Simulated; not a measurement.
# YP, PBE: a self-consistent calculation at fixed positions

Program: an electronic-structure code (development build), plane waves with its own PAW datasets. The cell is a known structure type with other elements put in, at an estimated volume. It was generated, and needn't be a real material.

## Input

Lengths are in Å, energies in eV and positions fractional. Keys for the starting density, mixing and convergence are left out.

```yaml
crystal:
  lattice:
    - [0.0, 2.828404, 2.828404]
    - [2.828404, 0.0, 2.828404]
    - [2.828404, 2.828404, 0.0]
  atoms:
    - { symbol: "Y", position: [0.0, 0.0, 0.0] }
    - { symbol: P, position: [0.5, 0.5, 0.5] }
kpoints:
  mp_grid: { grid: [6, 6, 6], shift: [0.0, 0.0, 0.0] }
magnetization:
  spin_polarized: false
scf:
  occupations: { method: fermi_dirac, width: 0.0416 }
  lower_state_search: "off"
hamiltonian:
  pseudopotentials: { kind: paw }
  xc: pbe
basis:
  ecutwfc: 420
```

## Result

- Free energy: -4607.6806 eV per cell, -2303.8403 eV per atom (its zero depends on the PAW datasets)
- Energy extrapolated to zero smearing: -4607.6800 eV per cell
- Valence electrons: 16
- k-points at the start of the run: 16
- Spin: not polarised

Electrons near each atom are the smooth valence density's integral over a sphere (radii in Å: Y 1.40, P 1.39). The spheres may overlap, only waves up to 11 Å⁻¹ are summed, and the values aren't ionic charges.

| Atom | Electrons |
|---|---|
| Y 1 | 8.88 |
| P 2 | 4.64 |

Long-wave Fourier components of the smooth valence density, as the integral over the cell of the density times exp(-iG·r), in electrons:

| h k l | d, Å | Re | Im |
|---|---|---|---|
| 0 0 1 | 3.266 | 3.53 | 0.00 |
| 0 1 0 | 3.266 | 3.53 | 0.00 |
| 1 0 0 | 3.266 | 3.53 | 0.00 |
| 1 1 1 | 3.266 | 3.53 | 0.00 |
| 0 1 1 | 2.828 | 6.48 | 0.00 |
| 1 0 1 | 2.828 | 6.48 | 0.00 |
| 1 1 0 | 2.828 | 6.48 | 0.00 |
| 0 1 -1 | 2.000 | 3.13 | 0.00 |
| 1 0 -1 | 2.000 | 3.13 | 0.00 |
| 1 1 2 | 2.000 | 3.13 | 0.00 |
| 1 2 1 | 2.000 | 3.13 | 0.00 |
| 1 -1 0 | 2.000 | 3.13 | 0.00 |
| 2 1 1 | 2.000 | 3.13 | 0.00 |
| 0 1 2 | 1.706 | 2.05 | 0.00 |

This state isn't known to be the ground state.
